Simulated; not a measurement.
# HfRb2F6, r2SCAN: a self-consistent calculation at fixed positions

Program: an electronic-structure code (development build), plane waves with its own PAW datasets. The cell is a known structure type with other elements put in, then strained and with its atoms displaced. It was generated, and needn't be a real material.

## Input

Lengths are in Å, energies in eV and positions fractional. Keys for the starting density, mixing and convergence are left out.

```yaml
crystal:
  lattice:
    - [3.24778, 5.610628, 0.040456]
    - [-3.243551, 5.608187, 0.067241]
    - [-0.020958, 0.048653, 5.060973]
  atoms:
    - { symbol: Hf, position: [0.014628, 0.004444, 0.993934] }
    - { symbol: Rb, position: [0.352274, 0.317302, 0.707027] }
    - { symbol: Rb, position: [0.660525, 0.653577, 0.312055] }
    - { symbol: F, position: [0.193526, 0.675376, 0.250215] }
    - { symbol: F, position: [0.139669, 0.210546, 0.170237] }
    - { symbol: F, position: [0.695067, 0.158205, 0.207916] }
    - { symbol: F, position: [0.841471, 0.306631, 0.778627] }
    - { symbol: F, position: [0.292547, 0.842744, 0.800339] }
    - { symbol: F, position: [0.852283, 0.811556, 0.830324] }
kpoints:
  mp_grid: { grid: [3, 3, 4], shift: [0.5, 0.0, 0.5] }
magnetization:
  spin_polarized: false
scf:
  occupations: { method: fermi_dirac }
  lower_state_search: "off"
hamiltonian:
  pseudopotentials: { kind: paw }
  xc: r2scan
basis:
  ecutwfc: 500
```

## Result

- Free energy: -27162.1737 eV per cell, -3018.0193 eV per atom (its zero depends on the PAW datasets)
- Energy extrapolated to zero smearing: -27162.1737 eV per cell
- Valence electrons: 86
- k-points at the start of the run: 18
- Spin: not polarised

Electrons near each atom are the smooth valence density's integral over a sphere (radii in Å: Hf 1.40, Rb 1.40, F 0.96). The spheres may overlap, only waves up to 11 Å⁻¹ are summed, and the values aren't ionic charges.

| Atom | Electrons |
|---|---|
| Hf 1 | 24.27 |
| Rb 2 | 7.43 |
| Rb 3 | 7.43 |
| F 4 | 6.70 |
| F 5 | 6.72 |
| F 6 | 6.73 |
| F 7 | 6.75 |
| F 8 | 6.82 |
| F 9 | 6.70 |

Long-wave Fourier components of the smooth valence density, as its integral over the cell times exp(-iG·r), in electrons:

| h k l | d, Å | Re | Im |
|---|---|---|---|
| 1 0 0 | 5.620 | 24.7 | -2.28 |
| 0 1 0 | 5.616 | 21.6 | -1.85 |
| 1 1 0 | 5.609 | 25.7 | -2.64 |
| 0 0 1 | 5.060 | 28.7 | 0.74 |
| 1 1 1 | 3.793 | 20.9 | -2.37 |
| 0 1 1 | 3.791 | 24.5 | 0.97 |
| 1 0 1 | 3.765 | 24.7 | 0.07 |
| 1 0 -1 | 3.756 | 24.2 | -3.35 |
| 0 1 -1 | 3.728 | 24.6 | -4.61 |
| 1 1 -1 | 3.722 | 19.6 | -2.79 |
| 1 -1 0 | 3.246 | 15.4 | 0.13 |
| 2 1 0 | 3.241 | 15.6 | -6.11 |
| 1 2 0 | 3.239 | 16.2 | 0.25 |
| 2 0 0 | 2.810 | -3.93 | -2.24 |

This state isn't known to be the ground state.
